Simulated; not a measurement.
# Gd3NIn, PBEsol: a self-consistent calculation at fixed positions

Program: an electronic-structure code (development build), plane waves with its own PAW datasets. The cell is strained, with displaced atoms. It was generated, and needn't be a real material.

## Input

Lengths are in Å, energies in eV and positions fractional. Keys for the starting density, mixing and convergence are left out.

```yaml
crystal:
  lattice:
    - [4.863314, -0.000481, 7.3e-05]
    - [-0.000481, 4.861963, 0.001097]
    - [7.3e-05, 0.001097, 4.861885]
  atoms:
    - { symbol: Gd, position: [0.487541, 0.454574, 0.989731] }
    - { symbol: Gd, position: [0.982228, 0.460279, 0.512017] }
    - { symbol: Gd, position: [0.52044, 0.017361, 0.49502] }
    - { symbol: "N", position: [0.506389, 0.47609, 0.522314] }
    - { symbol: In, position: [0.009727, 0.024956, 0.993389] }
kpoints:
  mp_grid: { grid: [4, 4, 4], shift: [0.5, 0.5, 0.5] }
magnetization:
  spin_polarized: false
scf:
  occupations: { method: fermi_dirac }
  lower_state_search: "off"
hamiltonian:
  pseudopotentials: { kind: paw }
  xc: pbesol
basis:
  ecutwfc: 420
```

## Result

- Free energy: -33571.6160 eV per cell, -6714.3232 eV per atom (its zero depends on the PAW datasets)
- Energy extrapolated to zero smearing: -33570.4595 eV per cell
- Valence electrons: 72
- k-points at the start of the run: 32
- Spin: not polarised

Electrons near each atom are the smooth valence density's integral over a sphere (radii in Å: Gd 1.40, N 1.02, In 1.40). The spheres may overlap, only waves up to 11 Å⁻¹ are summed, and the values aren't ionic charges.

| Atom | Electrons |
|---|---|
| Gd 1 | 15.98 |
| Gd 2 | 15.97 |
| Gd 3 | 15.99 |
| N 4 | 4.84 |
| In 5 | 11.57 |

Long-wave Fourier components of the smooth valence density, as its integral over the cell times exp(-iG·r), in electrons:

| h k l | d, Å | Re | Im |
|---|---|---|---|
| 1 0 0 | 4.863 | -8.19 | 1.86 |
| 0 1 0 | 4.862 | -7.36 | -11.4 |
| 0 0 1 | 4.862 | -8.18 | 2.63 |
| 1 -1 0 | 3.439 | 0.36 | -0.53 |
| 0 1 1 | 3.439 | 1.13 | -2.00 |
| 1 0 1 | 3.438 | 0.62 | -4.10 |
| 1 0 -1 | 3.438 | 0.61 | -4.68 |
| 1 1 0 | 3.438 | 0.71 | 1.37 |
| 0 1 -1 | 3.437 | 0.06 | 2.27 |
| 1 -1 -1 | 2.808 | 33.2 | -3.22 |
| 1 1 1 | 2.808 | 31.9 | 3.74 |
| 1 -1 1 | 2.807 | 33.3 | -1.33 |
| 1 1 -1 | 2.807 | 31.7 | 1.84 |
| 2 0 0 | 2.432 | 33.9 | 0.06 |

This state isn't known to be the ground state.
